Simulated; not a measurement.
# Bi2Cd2Br2Se4, a composed functional: a self-consistent calculation at fixed positions

Program: an electronic-structure code (development build), plane waves with its own PAW datasets. The cell is a known structure type with other elements put in, then strained and with its atoms displaced. It was generated, and needn't be a real material.

## Input

Lengths are in Å, energies in eV and positions fractional. Keys for the starting density, mixing and convergence are left out.

```yaml
crystal:
  lattice:
    - [-0.038265, 4.028905, -0.084161]
    - [6.5186, -2.076338, 0.033691]
    - [0.191663, 0.199305, -9.904486]
  atoms:
    - { symbol: Bi, position: [0.311088, 0.550682, 0.296421] }
    - { symbol: Bi, position: [0.702041, 0.431941, 0.727089] }
    - { symbol: Cd, position: [0.945888, 0.983983, 0.523434] }
    - { symbol: Cd, position: [0.018023, 0.97715, 0.987443] }
    - { symbol: Br, position: [0.637391, 0.243314, 0.07832] }
    - { symbol: Br, position: [0.39487, 0.737565, 0.912143] }
    - { symbol: Se, position: [0.914702, 0.82507, 0.262308] }
    - { symbol: Se, position: [0.11739, 0.204785, 0.724401] }
    - { symbol: Se, position: [0.309701, 0.704822, 0.569015] }
    - { symbol: Se, position: [0.583367, 0.262112, 0.453674] }
kpoints:
  mp_grid: { grid: [3, 2, 1], shift: [0, 0, 0] }
magnetization:
  spin_polarized: false
scf:
  occupations: { method: methfessel_paxton, width: 0.255 }
hamiltonian:
  pseudopotentials: { kind: paw }
  xc: { preset: r2scan0, exx: 0.319 }
basis:
  ecutwfc: 500
```

## Result

The hybrid ran on the mesh above. Its free energy and density were then corrected to a 5×3×2 mesh, by adding the change that an r2SCAN run showed between the two meshes.

- Free energy: -68849.1646 eV per cell, -6884.9165 eV per atom (its zero depends on the PAW datasets)
- Valence electrons: 148
- k-points at the start of the run: 4
- Spin: not polarised

Electrons near each atom are the smooth valence density's integral over a sphere (radii in Å: Bi 1.40, Cd 1.40, Br 1.40, Se 1.40). The spheres may overlap, only waves up to 11 Å⁻¹ are summed, and the values aren't ionic charges.

| Atom | Electrons |
|---|---|
| Bi 1 | 12.64 |
| Bi 2 | 12.81 |
| Cd 3 | 18.73 |
| Cd 4 | 18.55 |
| Br 5 | 6.11 |
| Br 6 | 6.15 |
| Se 7 | 15.11 |
| Se 8 | 15.41 |
| Se 9 | 15.07 |
| Se 10 | 15.04 |

Long-wave Fourier components of the smooth valence density, as its integral over the cell times exp(-iG·r), in electrons:

| h k l | d, Å | Re | Im |
|---|---|---|---|
| 0 0 1 | 9.898 | -27.0 | 6.92 |
| 0 1 0 | 6.497 | 17.6 | 1.51 |
| 0 1 1 | 5.485 | 26.8 | 2.38 |
| 0 1 -1 | 5.379 | -10.5 | 2.75 |
| 0 0 2 | 4.949 | 11.5 | -4.09 |
| 0 1 2 | 3.978 | 35.0 | -0.96 |
| 0 1 -2 | 3.897 | 33.3 | 5.40 |
| 1 -1 0 | 3.867 | 29.7 | -3.06 |
| 1 0 0 | 3.824 | 22.0 | -3.08 |
| 1 -1 1 | 3.643 | 2.78 | -5.42 |
| 1 0 1 | 3.623 | 15.1 | 3.49 |
| 1 -1 -1 | 3.562 | 10.9 | -4.10 |
| 1 0 -1 | 3.514 | 3.47 | -2.59 |
| 0 0 3 | 3.299 | 8.64 | 10.4 |

This state isn't known to be the ground state.
